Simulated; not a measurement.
# O3Sr2Cr, a composed functional: a self-consistent calculation at fixed positions

Program: an electronic-structure code (development build), plane waves with its own PAW datasets. The cell is a known structure type with other elements put in, at an estimated volume. It was generated, and needn't be a real material.

## Input

Lengths are in Å, energies in eV and positions fractional. Keys for the starting density, mixing and convergence are left out.

```yaml
crystal:
  lattice:
    - [0.0, 0.0, 3.45610571]
    - [0.0, -3.86325853, 0.0]
    - [6.27267644, 1.93162877, -1.72805335]
  atoms:
    - { symbol: O, position: [0.0, 0.0, 0.0] }
    - { symbol: Sr, position: [0.3521, 0.8521, 0.7042] }
    - { symbol: Sr, position: [0.6479, 0.1479, 0.2958] }
    - { symbol: Cr, position: [0.0, 0.5, 0.0], spin: 3.0 }
    - { symbol: O, position: [0.1547, 0.6547, 0.3094] }
    - { symbol: O, position: [0.8453, 0.3453, 0.6906] }
kpoints:
  mp_grid: { grid: [3, 3, 2], shift: [0, 0, 0] }
magnetization:
  spin_polarized: true
scf:
  occupations: { method: fermi_dirac, width: 0.0105 }
hamiltonian:
  pseudopotentials: { kind: paw }
  xc:
    exchange: pbe
    correlation: pbe
    exx: { coeff: 0.11, omega: 0.326 }
basis:
  ecutwfc: 420
```

## Result

The hybrid ran on the mesh above. Its free energy and density were then corrected to a 5×5×3 mesh, by adding the change that a PBE run showed between the two meshes.

- Free energy: -12176.5160 eV per cell, -2029.4193 eV per atom (its zero depends on the PAW datasets)
- Valence electrons: 52
- k-points at the start of the run: 10
- Spin: collinear
- Total spin moment of the cell: about 3.5 μB

Electrons near each atom are the smooth valence density's integral over a sphere (radii in Å: O 0.95, Sr 1.40, Cr 1.40). The spheres may overlap, only waves up to 11 Å⁻¹ are summed, and the values aren't ionic charges. The spin moments are the program's own, from other spheres that don't overlap.

| Atom | Electrons | Spin moment, μB |
|---|---|---|
| O 1 | 5.79 | 0.05 |
| Sr 2 | 8.20 | 0.02 |
| Sr 3 | 8.20 | 0.02 |
| Cr 4 | 14.09 | 2.69 |
| O 5 | 5.72 | 0.03 |
| O 6 | 5.72 | 0.03 |

Long-wave Fourier components of the smooth valence density, as its integral over the cell times exp(-iG·r), in electrons:

| h k l | d, Å | Re | Im |
|---|---|---|---|
| 0 0 1 | 6.273 | 9.45 | 0.00 |
| 0 1 0 | 3.692 | -4.24 | 0.00 |
| 0 1 -1 | 3.692 | -4.24 | 0.00 |
| 1 0 0 | 3.332 | 14.0 | 0.00 |
| 1 0 -1 | 3.332 | 14.0 | 0.00 |
| 0 0 2 | 3.136 | -1.00 | 0.00 |
| 0 1 1 | 2.838 | -4.21 | 0.00 |
| 0 1 -2 | 2.838 | -4.21 | 0.00 |
| 1 0 1 | 2.664 | 12.1 | 0.00 |
| 1 0 -2 | 2.664 | 12.1 | 0.00 |
| 1 1 -1 | 2.576 | -20.1 | 0.00 |
| 1 -1 0 | 2.576 | -20.1 | 0.00 |
| 1 1 0 | 2.383 | 0.60 | 0.00 |
| 1 1 -2 | 2.383 | 0.60 | 0.00 |

This state isn't known to be the ground state.
